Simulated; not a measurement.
# LiBe, a composed functional: a self-consistent calculation at fixed positions

Program: an electronic-structure code (development build), plane waves with its own PAW datasets. The cell is a known structure type with other elements put in, at an estimated volume. It was generated, and needn't be a real material.

## Input

Lengths are in Å, energies in eV and positions fractional. Keys for the starting density, mixing and convergence are left out.

```yaml
crystal:
  lattice:
    - [0.0, 2.131117, 2.131117]
    - [2.131117, 0.0, 2.131117]
    - [2.131117, 2.131117, 0.0]
  atoms:
    - { symbol: Li, position: [0.0, 0.0, 0.0] }
    - { symbol: Be, position: [0.5, 0.5, 0.5] }
kpoints:
  mp_grid: { grid: [4, 4, 4], shift: [0, 0, 0] }
magnetization:
  spin_polarized: false
scf:
  occupations: { method: fermi_dirac }
hamiltonian:
  pseudopotentials: { kind: paw }
  xc:
    exchange: pbe
    correlation: pbe
    exx: { coeff: 0.389, omega: 0.129 }
basis:
  ecutwfc: 420
```

## Result

The hybrid ran on the mesh above. Its free energy and density were then corrected to a 7×7×7 mesh, by adding the change that a PBE run showed between the two meshes.

- Free energy: -295.6896 eV per cell, -147.8448 eV per atom (its zero depends on the PAW datasets)
- Valence electrons: 5
- k-points at the start of the run: 8
- Spin: not polarised

Electrons near each atom are the smooth valence density's integral over a sphere (radii in Å: Li 1.40, Be 1.31). The spheres may overlap, only waves up to 11 Å⁻¹ are summed, and the values aren't ionic charges.

| Atom | Electrons |
|---|---|
| Li 1 | 3.55 |
| Be 2 | 1.68 |

Long-wave Fourier components of the smooth valence density, as its integral over the cell times exp(-iG·r), in electrons:

| h k l | d, Å | Re | Im |
|---|---|---|---|
| 0 0 1 | 2.461 | 1.48 | 0.00 |
| 0 1 0 | 2.461 | 1.48 | 0.00 |
| 1 0 0 | 2.461 | 1.48 | 0.00 |
| 1 1 1 | 2.461 | 1.48 | 0.00 |
| 0 1 1 | 2.131 | 1.51 | 0.00 |
| 1 0 1 | 2.131 | 1.51 | 0.00 |
| 1 1 0 | 2.131 | 1.51 | 0.00 |
| 0 1 -1 | 1.507 | 1.19 | 0.00 |
| 1 0 -1 | 1.507 | 1.19 | 0.00 |
| 1 1 2 | 1.507 | 1.19 | 0.00 |
| 1 2 1 | 1.507 | 1.19 | 0.00 |
| 1 -1 0 | 1.507 | 1.19 | 0.00 |
| 2 1 1 | 1.507 | 1.19 | 0.00 |
| 0 1 2 | 1.285 | 1.09 | 0.00 |

This state isn't known to be the ground state.
